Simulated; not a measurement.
# Rh4Li4O8, PBE: a self-consistent calculation at fixed positions

Program: an electronic-structure code (development build), plane waves with its own PAW datasets. The cell is a slab in vacuum. It was generated, and needn't be a real material.

## Input

Lengths are in Å, energies in eV and positions fractional. Keys for the starting density, mixing and convergence are left out.

```yaml
crystal:
  lattice:
    - [5.041333, 0.0, 0.0]
    - [-0.07504, -2.903381, 0.0]
    - [0.0, 0.0, 18.455533]
  atoms:
    - { symbol: Rh, position: [0.048947, 0.889366, 0.028067] }
    - { symbol: Rh, position: [0.241472, 0.368009, 0.157604] }
    - { symbol: Rh, position: [0.414696, 0.870944, 0.303993] }
    - { symbol: Rh, position: [0.569313, 0.459537, 0.419974] }
    - { symbol: Li, position: [0.583466, 0.335518, 0.03492] }
    - { symbol: Li, position: [0.738316, 0.825852, 0.164603] }
    - { symbol: Li, position: [0.896497, 0.35254, 0.29612] }
    - { symbol: Li, position: [0.107285, 0.979846, 0.422264] }
    - { symbol: O, position: [0.372843, 0.884685, 0.097447] }
    - { symbol: O, position: [0.54942, 0.389867, 0.23242] }
    - { symbol: O, position: [0.756315, 0.919021, 0.352707] }
    - { symbol: O, position: [0.949293, 0.473352, 0.485489] }
    - { symbol: O, position: [0.923336, 0.441948, 0.109803] }
    - { symbol: O, position: [0.062484, 0.887853, 0.222627] }
    - { symbol: O, position: [0.243046, 0.437876, 0.360098] }
    - { symbol: O, position: [0.398883, 0.927412, 0.482403] }
kpoints:
  mp_grid: { grid: [4, 6, 1], shift: [0.0, 0.5, 0.0] }
magnetization:
  spin_polarized: false
scf:
  occupations: { method: fermi_dirac }
  lower_state_search: "off"
hamiltonian:
  pseudopotentials: { kind: paw }
  xc: pbe
basis:
  ecutwfc: 420
```

## Result

- Free energy: -30960.1356 eV per cell, -1935.0085 eV per atom (its zero depends on the PAW datasets)
- Energy extrapolated to zero smearing: -30959.9575 eV per cell
- Valence electrons: 128
- k-points at the start of the run: 12
- Spin: not polarised

Electrons near each atom are the smooth valence density's integral over a sphere (radii in Å: Rh 1.40, Li 1.40, O 0.95). The spheres may overlap, only waves up to 11 Å⁻¹ are summed, and the values aren't ionic charges.

| Atom | Electrons |
|---|---|
| Rh 1 | 16.15 |
| Rh 2 | 17.17 |
| Rh 3 | 17.00 |
| Rh 4 | 16.58 |
| Li 5 | 2.87 |
| Li 6 | 3.94 |
| Li 7 | 3.92 |
| Li 8 | 4.20 |
| O 9 | 5.76 |
| O 10 | 5.69 |
| O 11 | 5.75 |
| O 12 | 5.32 |
| O 13 | 5.75 |
| O 14 | 5.65 |
| O 15 | 5.82 |
| O 16 | 5.48 |

Long-wave Fourier components of the smooth valence density, as its integral over the cell times exp(-iG·r), in electrons:

| h k l | d, Å | Re | Im |
|---|---|---|---|
| 0 0 1 | 18.456 | -1.82 | -77.6 |
| 0 0 2 | 9.228 | 5.85 | 2.57 |
| 0 0 3 | 6.152 | 1.76 | -27.7 |
| 1 0 0 | 5.040 | -6.70 | -19.3 |
| 1 0 1 | 4.862 | 9.90 | 0.13 |
| 1 0 -1 | 4.862 | 38.4 | -22.3 |
| 0 0 4 | 4.614 | -1.25 | -0.20 |
| 1 0 2 | 4.423 | 0.63 | -15.0 |
| 1 0 -2 | 4.423 | 25.0 | 25.7 |
| 1 0 3 | 3.898 | -0.42 | 3.80 |
| 1 0 -3 | 3.898 | -1.96 | 6.06 |
| 0 0 5 | 3.691 | 0.08 | -6.32 |
| 1 0 4 | 3.403 | 6.05 | -2.03 |
| 1 0 -4 | 3.403 | 9.87 | 6.13 |

This state isn't known to be the ground state.
